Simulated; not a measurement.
# PbBa3O, r2SCAN with spin-orbit coupling: a self-consistent calculation at fixed positions

Program: an electronic-structure code (development build), plane waves with its own PAW datasets. The cell matches entry 1525464 of the Crystallography Open Database, at 1.029 times its volume per atom.

## Input

Lengths are in Å, energies in eV and positions fractional. Keys for the starting density, mixing and convergence are left out.

```yaml
crystal:
  lattice:
    - [5.510615, 0.0, 0.0]
    - [0.0, 5.510615, 0.0]
    - [0.0, 0.0, 5.510615]
  atoms:
    - { symbol: Pb, position: [0.0, 0.0, 0.0] }
    - { symbol: Ba, position: [0.0, 0.5, 0.5] }
    - { symbol: Ba, position: [0.5, 0.0, 0.5] }
    - { symbol: Ba, position: [0.5, 0.5, 0.0] }
    - { symbol: O, position: [0.5, 0.5, 0.5] }
kpoints:
  mp_grid: { grid: [3, 3, 3], shift: [0.0, 0.0, 0.0] }
magnetization:
  noncollinear: true
  spin_orbit: true
scf:
  occupations: { method: fermi_dirac, width: 0.0554 }
hamiltonian:
  pseudopotentials: { kind: paw_fr }
  xc: r2scan
basis:
  ecutwfc: 500
```

## Result

- Free energy: -30314.5885 eV per cell, -6062.9177 eV per atom (its zero depends on the PAW datasets)
- Energy extrapolated to zero smearing: -30314.5859 eV per cell
- Valence electrons: 50
- k-points at the start of the run: 4
- Spin: spinor wavefunctions, with every site's spin moment under 0.01 μB

Electrons near each atom are the smooth valence density's integral over a sphere (radii in Å: Pb 1.40, Ba 1.40, O 0.95). The spheres may overlap, only waves up to 11 Å⁻¹ are summed, and the values aren't ionic charges.

| Atom | Electrons |
|---|---|
| Pb 1 | 12.12 |
| Ba 2 | 7.37 |
| Ba 3 | 7.37 |
| Ba 4 | 7.37 |
| O 5 | 5.62 |

Long-wave Fourier components of the smooth valence density, as its integral over the cell times exp(-iG·r), in electrons:

| h k l | d, Å | Re | Im |
|---|---|---|---|
| 0 0 1 | 5.511 | -0.89 | 0.00 |
| 0 1 0 | 5.511 | -0.89 | 0.00 |
| 1 0 0 | 5.511 | -0.89 | 0.00 |
| 0 1 1 | 3.897 | 9.81 | 0.00 |
| 0 1 -1 | 3.897 | 9.81 | 0.00 |
| 1 0 1 | 3.897 | 9.81 | 0.00 |
| 1 0 -1 | 3.897 | 9.81 | 0.00 |
| 1 1 0 | 3.897 | 9.81 | 0.00 |
| 1 -1 0 | 3.897 | 9.81 | 0.00 |
| 1 1 1 | 3.182 | 14.4 | 0.00 |
| 1 1 -1 | 3.182 | 14.4 | 0.00 |
| 1 -1 1 | 3.182 | 14.4 | 0.00 |
| 1 -1 -1 | 3.182 | 14.4 | 0.00 |
| 0 0 2 | 2.755 | 19.8 | 0.00 |

This state isn't known to be the ground state.
